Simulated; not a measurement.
# Sb4In4, a composed functional: a self-consistent calculation at fixed positions

Program: an electronic-structure code (development build), plane waves with its own PAW datasets. The cell is a crystal's, with a point defect. It was generated, and needn't be a real material.

## Input

Lengths are in Å, energies in eV and positions fractional. Keys for the starting density, mixing and convergence are left out.

```yaml
crystal:
  lattice:
    - [-3.232316, 3.439114, 6.671774]
    - [3.233036, -3.391963, 6.648559]
    - [3.087515, 3.270377, 0.011968]
  atoms:
    - { symbol: Sb, position: [0.113502, 0.162974, 0.447939] }
    - { symbol: Sb, position: [0.156443, 0.596725, 0.950201] }
    - { symbol: Sb, position: [0.625954, 0.108128, 0.011554] }
    - { symbol: In, position: [0.617637, 0.595898, 0.486789] }
    - { symbol: In, position: [0.989531, 0.950115, 0.007454] }
    - { symbol: Sb, position: [0.009563, 0.499418, 0.485779] }
    - { symbol: In, position: [0.460999, 0.032234, 0.524956] }
    - { symbol: In, position: [0.489585, 0.494658, 0.000413] }
kpoints:
  mp_grid: { grid: [1, 1, 2], shift: [0, 0, 0] }
magnetization:
  spin_polarized: false
scf:
  occupations: { method: fermi_dirac }
hamiltonian:
  pseudopotentials: { kind: paw }
  xc: { exchange: pbesol, correlation: pbesol, exx: { coeff: 0.136 } }
basis:
  ecutwfc: 420
```

## Result

The hybrid ran on the mesh above. Its free energy and density were then corrected to a 3×3×4 mesh, by adding the change that a PBEsol run showed between the two meshes.

- Free energy: -47837.2591 eV per cell, -5979.6574 eV per atom (its zero depends on the PAW datasets)
- Valence electrons: 112
- k-points at the start of the run: 2
- Spin: not polarised

Electrons near each atom are the smooth valence density's integral over a sphere (radii in Å: Sb 1.40, In 1.40). The spheres may overlap, only waves up to 11 Å⁻¹ are summed, and the values aren't ionic charges.

| Atom | Electrons |
|---|---|
| Sb 1 | 13.19 |
| Sb 2 | 13.27 |
| Sb 3 | 13.14 |
| In 4 | 11.44 |
| In 5 | 11.40 |
| Sb 6 | 13.22 |
| In 7 | 11.47 |
| In 8 | 11.61 |

Long-wave Fourier components of the smooth valence density, as its integral over the cell times exp(-iG·r), in electrons:

| h k l | d, Å | Re | Im |
|---|---|---|---|
| 1 0 0 | 7.692 | 1.63 | -6.25 |
| 0 1 0 | 7.658 | -5.77 | -4.98 |
| 1 1 0 | 6.660 | -3.27 | 7.70 |
| 1 -1 0 | 4.695 | -2.27 | 2.12 |
| 0 0 1 | 4.490 | 0.25 | -1.76 |
| 2 1 0 | 4.021 | -4.27 | 5.02 |
| 1 2 0 | 4.007 | -7.61 | 10.4 |
| 1 0 1 | 3.963 | -2.81 | 0.07 |
| 0 1 -1 | 3.948 | 7.98 | 9.47 |
| 2 0 0 | 3.846 | 34.7 | -34.6 |
| 0 2 0 | 3.829 | 39.4 | -35.8 |
| 0 1 1 | 3.803 | -0.94 | 4.37 |
| 1 0 -1 | 3.798 | -6.33 | 4.71 |
| 1 1 1 | 3.732 | 28.8 | 42.1 |

This state isn't known to be the ground state.
